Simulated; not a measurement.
# Cd4Se8O19, PBE: a self-consistent calculation at fixed positions

Program: an electronic-structure code (development build), plane waves with its own PAW datasets. The cell is a crystal's, with a point defect. It was generated, and needn't be a real material.

## Input

Lengths are in Å, energies in eV and positions fractional. Keys for the starting density, mixing and convergence are left out.

```yaml
crystal:
  lattice:
    - [4.044238, 5.725943, 0.034096]
    - [4.083388, -5.753696, 0.005025]
    - [5.931952, -0.047375, -10.485616]
  atoms:
    - { symbol: Cd, position: [0.609209, 0.454235, 0.351447] }
    - { symbol: Cd, position: [0.578216, 0.374161, 0.885253] }
    - { symbol: Cd, position: [0.397313, 0.572692, 0.119585] }
    - { symbol: Cd, position: [0.413405, 0.603492, 0.628133] }
    - { symbol: Se, position: [0.277555, 0.959589, 0.195222] }
    - { symbol: Se, position: [0.306864, 0.006785, 0.680597] }
    - { symbol: Se, position: [0.986775, 0.731469, 0.061734] }
    - { symbol: Se, position: [0.964993, 0.689694, 0.554762] }
    - { symbol: Se, position: [0.710818, 0.008134, 0.310357] }
    - { symbol: Se, position: [0.705605, 0.994019, 0.829546] }
    - { symbol: Se, position: [0.998795, 0.282724, 0.433441] }
    - { symbol: Se, position: [0.010052, 0.293812, 0.928772] }
    - { symbol: O, position: [0.507003, 0.935581, 0.123098] }
    - { symbol: O, position: [0.456131, 0.925154, 0.638517] }
    - { symbol: O, position: [0.10762, 0.536353, 0.101919] }
    - { symbol: O, position: [0.079649, 0.519264, 0.612711] }
    - { symbol: O, position: [0.509462, 0.076806, 0.374939] }
    - { symbol: O, position: [0.539424, 0.0991, 0.852242] }
    - { symbol: O, position: [0.889021, 0.439992, 0.387623] }
    - { symbol: O, position: [0.896422, 0.48136, 0.888572] }
    - { symbol: O, position: [0.399904, 0.283261, 0.081027] }
    - { symbol: O, position: [0.428311, 0.279444, 0.600883] }
    - { symbol: O, position: [0.701829, 0.60511, 0.148389] }
    - { symbol: O, position: [0.721275, 0.604074, 0.661333] }
    - { symbol: O, position: [0.579155, 0.754541, 0.892209] }
    - { symbol: O, position: [0.236668, 0.394938, 0.363905] }
    - { symbol: O, position: [0.276451, 0.418245, 0.831343] }
    - { symbol: O, position: [0.069318, 0.906428, 0.130638] }
    - { symbol: O, position: [0.058802, 0.900296, 0.616047] }
    - { symbol: O, position: [0.923947, 0.082189, 0.368629] }
    - { symbol: O, position: [0.935246, 0.092062, 0.879849] }
kpoints:
  mp_grid: { grid: [3, 3, 2], shift: [0.5, 0.0, 0.5] }
magnetization:
  spin_polarized: false
scf:
  occupations: { method: fermi_dirac, width: 0.0118 }
  lower_state_search: "off"
hamiltonian:
  pseudopotentials: { kind: paw }
  xc: pbe
total_charge: 1
basis:
  ecutwfc: 420
```

## Result

- Free energy: -87526.6039 eV per cell, -2823.4388 eV per atom (its zero depends on the PAW datasets)
- Energy extrapolated to zero smearing: -87526.6004 eV per cell
- Valence electrons: 321
- k-points at the start of the run: 9
- Spin: not polarised

Electrons near each atom are the smooth valence density's integral over a sphere (radii in Å: Cd 1.40, Se 1.40, O 0.95). The spheres may overlap, only waves up to 11 Å⁻¹ are summed, and the values aren't ionic charges.

| Atom | Electrons |
|---|---|
| Cd 1 | 18.56 |
| Cd 2 | 18.82 |
| Cd 3 | 18.73 |
| Cd 4 | 18.59 |
| Se 5 | 15.74 |
| Se 6 | 17.70 |
| Se 7 | 16.14 |
| Se 8 | 16.57 |
| Se 9 | 15.68 |
| Se 10 | 18.02 |
| Se 11 | 18.08 |
| Se 12 | 16.77 |
| O 13 | 5.66 |
| O 14 | 6.28 |
| O 15 | 5.61 |
| O 16 | 5.65 |
| O 17 | 5.64 |
| O 18 | 5.92 |
| O 19 | 5.87 |
| O 20 | 5.65 |
| O 21 | 5.56 |
| O 22 | 5.75 |
| O 23 | 5.73 |
| O 24 | 5.83 |
| O 25 | 6.10 |
| O 26 | 6.15 |
| O 27 | 5.80 |
| O 28 | 5.81 |
| O 29 | 5.60 |
| O 30 | 5.75 |
| O 31 | 5.84 |

Long-wave Fourier components of the smooth valence density, as its integral over the cell times exp(-iG·r), in electrons:

| h k l | d, Å | Re | Im |
|---|---|---|---|
| 0 0 1 | 10.514 | 7.98 | 2.48 |
| 0 1 1 | 6.559 | 3.24 | 2.30 |
| 1 0 1 | 6.511 | -6.97 | -7.32 |
| 0 1 0 | 6.043 | -21.0 | -2.98 |
| 1 0 0 | 6.025 | -18.5 | 1.68 |
| 1 -1 0 | 5.740 | -0.64 | -1.09 |
| 0 0 2 | 5.257 | -0.86 | -1.31 |
| 0 1 2 | 5.184 | 53.6 | 1.24 |
| 1 0 2 | 5.149 | -33.8 | 7.66 |
| 1 -1 -1 | 5.049 | 6.43 | 6.44 |
| 1 -1 1 | 5.027 | 2.18 | 0.86 |
| 1 0 -1 | 4.490 | -8.51 | 8.17 |
| 0 1 -1 | 4.490 | -1.42 | -0.95 |
| 1 1 1 | 4.004 | 2.98 | 0.79 |

This state isn't known to be the ground state.
